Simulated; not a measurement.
# Hg4Se4, r2SCAN: a self-consistent calculation at fixed positions

Program: an electronic-structure code (development build), plane waves with its own PAW datasets. The cell is strained, with displaced atoms. It was generated, and needn't be a real material.

## Input

Lengths are in Å, energies in eV and positions fractional. Keys for the starting density, mixing and convergence are left out.

```yaml
crystal:
  lattice:
    - [-2.987366, 0.00122, 2.97605]
    - [2.985514, -5.923433, 2.971758]
    - [2.997341, 5.937701, 2.988466]
  atoms:
    - { symbol: Hg, position: [0.028095, 0.007343, 0.012671] }
    - { symbol: Hg, position: [0.013688, 0.476994, 0.515098] }
    - { symbol: Hg, position: [0.524434, 0.94109, 0.484101] }
    - { symbol: Hg, position: [0.491014, 0.493151, 0.99511] }
    - { symbol: Se, position: [0.997546, 0.115094, 0.393097] }
    - { symbol: Se, position: [0.015104, 0.652975, 0.891965] }
    - { symbol: Se, position: [0.486994, 0.109924, 0.881135] }
    - { symbol: Se, position: [0.513664, 0.663886, 0.371503] }
kpoints:
  mp_grid: { grid: [4, 3, 3], shift: [0.0, 0.0, 0.0] }
magnetization:
  spin_polarized: false
scf:
  occupations: { method: gaussian, width: 0.0121 }
  lower_state_search: "off"
hamiltonian:
  pseudopotentials: { kind: paw }
  xc: r2scan
basis:
  ecutwfc: 500
```

## Result

- Free energy: -77220.6639 eV per cell, -9652.5830 eV per atom (its zero depends on the PAW datasets)
- Energy extrapolated to zero smearing: -77220.6639 eV per cell
- Valence electrons: 144
- k-points at the start of the run: 19
- Spin: not polarised

Electrons near each atom are the smooth valence density's integral over a sphere (radii in Å: Hg 1.40, Se 1.40). The spheres may overlap, only waves up to 11 Å⁻¹ are summed, and the values aren't ionic charges.

| Atom | Electrons |
|---|---|
| Hg 1 | 18.81 |
| Hg 2 | 18.59 |
| Hg 3 | 19.36 |
| Hg 4 | 18.65 |
| Se 5 | 15.19 |
| Se 6 | 15.21 |
| Se 7 | 15.20 |
| Se 8 | 16.32 |

Long-wave Fourier components of the smooth valence density, as the integral over the cell of the density times exp(-iG·r), in electrons:

| h k l | d, Å | Re | Im |
|---|---|---|---|
| 0 0 1 | 6.891 | 0.69 | -1.53 |
| 0 1 0 | 6.868 | 5.27 | 7.87 |
| 0 1 -1 | 5.931 | -3.21 | 0.21 |
| 0 1 1 | 4.223 | 1.83 | -7.19 |
| 1 0 0 | 4.217 | -0.03 | -3.54 |
| 1 0 -1 | 3.601 | -3.46 | -8.46 |
| 1 -1 0 | 3.599 | 1.74 | 8.98 |
| 1 0 1 | 3.592 | 1.40 | -4.93 |
| 1 1 0 | 3.588 | -1.39 | -6.91 |
| 0 1 -2 | 3.585 | 6.55 | -6.24 |
| 0 2 -1 | 3.576 | 5.08 | -16.0 |
| 0 0 2 | 3.445 | 60.1 | 45.5 |
| 1 -1 1 | 3.438 | 52.2 | -59.2 |
| 1 1 -1 | 3.436 | 56.0 | 48.5 |

This state isn't known to be the ground state.
